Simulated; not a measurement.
# As4In4Cl4, a composed functional: a self-consistent calculation at fixed positions

Program: an electronic-structure code (development build), plane waves with its own PAW datasets. The cell is a known structure type with other elements put in, at an estimated volume. It was generated, and needn't be a real material.

## Input

Lengths are in Å, energies in eV and positions fractional. Keys for the starting density, mixing and convergence are left out.

```yaml
crystal:
  lattice:
    - [6.815711, 0.0, 0.0]
    - [0.0, 7.026209, 0.0]
    - [3.230211, 0.0, 6.855511]
  atoms:
    - { symbol: As, position: [0.7758, 0.1308, 0.4414] }
    - { symbol: As, position: [0.7242, 0.6308, 0.0586] }
    - { symbol: As, position: [0.2242, 0.8692, 0.5586] }
    - { symbol: As, position: [0.2758, 0.3692, 0.9414] }
    - { symbol: In, position: [0.8575, 0.3006, 0.1181] }
    - { symbol: In, position: [0.6425, 0.8006, 0.3819] }
    - { symbol: In, position: [0.1425, 0.6994, 0.8819] }
    - { symbol: In, position: [0.3575, 0.1994, 0.6181] }
    - { symbol: Cl, position: [0.767, 0.1026, 0.9163] }
    - { symbol: Cl, position: [0.733, 0.6026, 0.5837] }
    - { symbol: Cl, position: [0.233, 0.8974, 0.0837] }
    - { symbol: Cl, position: [0.267, 0.3974, 0.4163] }
kpoints:
  mp_grid: { grid: [3, 3, 3], shift: [0.5, 0.0, 0.5] }
magnetization:
  spin_polarized: false
scf:
  occupations: { method: fermi_dirac }
  lower_state_search: "off"
hamiltonian:
  pseudopotentials: { kind: paw }
  xc: { exchange: r2scan, correlation: pbe }
basis:
  ecutwfc: 500
```

## Result

- Free energy: -46240.2928 eV per cell, -3853.3577 eV per atom (its zero depends on the PAW datasets)
- Energy extrapolated to zero smearing: -46240.1483 eV per cell
- Valence electrons: 140
- k-points at the start of the run: 10
- Spin: not polarised

Electrons near each atom are the smooth valence density's integral over a sphere (radii in Å: As 1.40, In 1.40, Cl 1.28). The spheres may overlap, only waves up to 11 Å⁻¹ are summed, and the values aren't ionic charges.

| Atom | Electrons |
|---|---|
| As 1 | 13.97 |
| As 2 | 13.97 |
| As 3 | 13.97 |
| As 4 | 13.97 |
| In 5 | 11.57 |
| In 6 | 11.57 |
| In 7 | 11.57 |
| In 8 | 11.57 |
| Cl 9 | 6.26 |
| Cl 10 | 6.26 |
| Cl 11 | 6.26 |
| Cl 12 | 6.26 |

Long-wave Fourier components of the smooth valence density, as its integral over the cell times exp(-iG·r), in electrons:

| h k l | d, Å | Re | Im |
|---|---|---|---|
| 1 0 1 | 6.040 | 44.6 | 0.00 |
| 0 1 1 | 4.907 | -26.4 | 0.00 |
| 0 1 -1 | 4.907 | -26.4 | 0.00 |
| 1 1 0 | 4.634 | -0.51 | 0.00 |
| 1 -1 0 | 4.634 | -0.51 | 0.00 |
| 1 1 1 | 4.580 | -18.2 | 0.00 |
| 1 -1 1 | 4.580 | 18.2 | 0.00 |
| 1 0 -1 | 3.842 | -14.7 | 0.00 |
| 0 2 0 | 3.513 | -25.7 | 0.00 |
| 0 0 2 | 3.428 | 43.3 | 0.00 |
| 1 1 -1 | 3.371 | 11.9 | 0.00 |
| 1 -1 -1 | 3.371 | -11.9 | 0.00 |
| 1 1 2 | 3.309 | -34.7 | 0.00 |
| 1 -1 2 | 3.309 | -34.7 | 0.00 |

This state isn't known to be the ground state.
